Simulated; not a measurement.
# SbFe2Na3O6, r2SCAN: a self-consistent calculation at fixed positions

Program: an electronic-structure code (development build), plane waves with its own PAW datasets. The cell is strained, with displaced atoms. It was generated, and needn't be a real material.

## Input

Lengths are in Å, energies in eV and positions fractional. Keys for the starting density, mixing and convergence are left out.

```yaml
crystal:
  lattice:
    - [2.767545, 4.83651, -0.028613]
    - [2.58991, -4.733863, -0.028378]
    - [1.848756, 0.034457, -5.431536]
  atoms:
    - { symbol: Sb, position: [0.002583, 0.00035, 0.001998] }
    - { symbol: Fe, position: [0.665297, 0.328961, 0.995749] }
    - { symbol: Fe, position: [0.328168, 0.664962, 0.004575] }
    - { symbol: Na, position: [0.500892, 0.503885, 0.502433] }
    - { symbol: Na, position: [0.834137, 0.181797, 0.497298] }
    - { symbol: Na, position: [0.174304, 0.828089, 0.498971] }
    - { symbol: O, position: [0.620434, 0.931139, 0.214287] }
    - { symbol: O, position: [0.066811, 0.384608, 0.789616] }
    - { symbol: O, position: [0.372167, 0.064006, 0.795436] }
    - { symbol: O, position: [0.927201, 0.618011, 0.208602] }
    - { symbol: O, position: [0.748954, 0.741298, 0.808022] }
    - { symbol: O, position: [0.247713, 0.252888, 0.196375] }
kpoints:
  mp_grid: { grid: [4, 4, 4], shift: [0.5, 0.5, 0.5] }
magnetization:
  spin_polarized: false
scf:
  occupations: { method: fermi_dirac }
  lower_state_search: "off"
hamiltonian:
  pseudopotentials: { kind: paw }
  xc: r2scan
basis:
  ecutwfc: 500
```

## Result

- Free energy: -23349.5967 eV per cell, -1945.7997 eV per atom (its zero depends on the PAW datasets)
- Energy extrapolated to zero smearing: -23349.5958 eV per cell
- Valence electrons: 110
- k-points at the start of the run: 32
- Spin: not polarised

Electrons near each atom are the smooth valence density's integral over a sphere (radii in Å: Sb 1.40, Fe 1.40, Na 1.40, O 0.95). The spheres may overlap, only waves up to 11 Å⁻¹ are summed, and the values aren't ionic charges.

| Atom | Electrons |
|---|---|
| Sb 1 | 13.74 |
| Fe 2 | 15.52 |
| Fe 3 | 15.48 |
| Na 4 | 8.45 |
| Na 5 | 8.42 |
| Na 6 | 8.43 |
| O 7 | 5.69 |
| O 8 | 5.70 |
| O 9 | 5.72 |
| O 10 | 5.72 |
| O 11 | 5.70 |
| O 12 | 5.72 |

Long-wave Fourier components of the smooth valence density, as its integral over the cell times exp(-iG·r), in electrons:

| h k l | d, Å | Re | Im |
|---|---|---|---|
| 0 0 1 | 5.412 | 26.0 | -0.37 |
| 1 -1 0 | 4.783 | -1.12 | -0.30 |
| 1 0 0 | 4.534 | -0.15 | -0.59 |
| 0 1 0 | 4.402 | -1.53 | -0.08 |
| 1 0 1 | 4.134 | -0.28 | -0.46 |
| 0 1 1 | 4.035 | 0.54 | -0.71 |
| 1 -1 -1 | 3.585 | -1.56 | -0.55 |
| 1 -1 1 | 3.583 | 0.69 | -0.74 |
| 1 0 -1 | 3.056 | -2.62 | -0.18 |
| 0 1 -1 | 3.014 | -2.88 | 0.34 |
| 2 -1 0 | 2.741 | 7.92 | 0.34 |
| 0 0 2 | 2.706 | 27.3 | 0.41 |
| 1 0 2 | 2.705 | -6.14 | -0.70 |
| 0 1 2 | 2.677 | -4.11 | 0.23 |

This state isn't known to be the ground state.
